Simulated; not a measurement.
# HoF2Ni3, r2SCAN: a self-consistent calculation at fixed positions

Program: an electronic-structure code (development build), plane waves with its own PAW datasets. The cell is a slab in vacuum. It was generated, and needn't be a real material.

## Input

Lengths are in Å, energies in eV and positions fractional. Keys for the starting density, mixing and convergence are left out.

```yaml
crystal:
  lattice:
    - [5.382787, 0.0, 0.0]
    - [2.711128, -4.644191, 0.0]
    - [0.0, 0.0, 10.009572]
  atoms:
    - { symbol: Ho, position: [0.980621, 0.030334, 0.055478] }
    - { symbol: F, position: [0.296217, 0.426387, 0.054737] }
    - { symbol: F, position: [0.639908, 0.707408, 0.042211] }
    - { symbol: Ni, position: [0.515751, 0.516162, 0.206263] }
    - { symbol: Ni, position: [0.982806, 0.484379, 0.200005] }
    - { symbol: Ni, position: [0.427061, 0.052978, 0.220717] }
kpoints:
  mp_grid: { grid: [4, 4, 1], shift: [0.0, 0.0, 0.0] }
magnetization:
  spin_polarized: false
scf:
  occupations: { method: fermi_dirac }
  lower_state_search: "off"
hamiltonian:
  pseudopotentials: { kind: paw }
  xc: r2scan
basis:
  ecutwfc: 500
```

## Result

- Free energy: -30478.6305 eV per cell, -5079.7718 eV per atom (its zero depends on the PAW datasets)
- Energy extrapolated to zero smearing: -30478.2623 eV per cell
- Valence electrons: 89
- k-points at the start of the run: 10
- Spin: not polarised

Electrons near each atom are the smooth valence density's integral over a sphere (radii in Å: Ho 1.40, F 0.96, Ni 1.38). The spheres may overlap, only waves up to 11 Å⁻¹ are summed, and the values aren't ionic charges.

| Atom | Electrons |
|---|---|
| Ho 1 | 18.78 |
| F 2 | 6.68 |
| F 3 | 6.66 |
| Ni 4 | 17.28 |
| Ni 5 | 17.35 |
| Ni 6 | 17.19 |

Long-wave Fourier components of the smooth valence density, as its integral over the cell times exp(-iG·r), in electrons:

| h k l | d, Å | Re | Im |
|---|---|---|---|
| 0 0 1 | 10.010 | 45.0 | -61.7 |
| 0 0 2 | 5.005 | -17.9 | -42.1 |
| 1 1 0 | 4.666 | -3.74 | -8.63 |
| 1 0 0 | 4.649 | -3.47 | -2.88 |
| 0 1 0 | 4.644 | -7.50 | -5.07 |
| 1 1 1 | 4.229 | -0.37 | 8.10 |
| 1 1 -1 | 4.229 | 15.0 | -12.9 |
| 1 0 1 | 4.216 | 3.83 | 10.3 |
| 1 0 -1 | 4.216 | 11.3 | -9.24 |
| 0 1 1 | 4.213 | -3.66 | 11.1 |
| 0 1 -1 | 4.213 | 7.30 | -12.4 |
| 1 1 2 | 3.413 | 16.8 | 4.97 |
| 1 1 -2 | 3.413 | 23.6 | 7.33 |
| 1 0 2 | 3.406 | 18.5 | 1.54 |

This state isn't known to be the ground state.
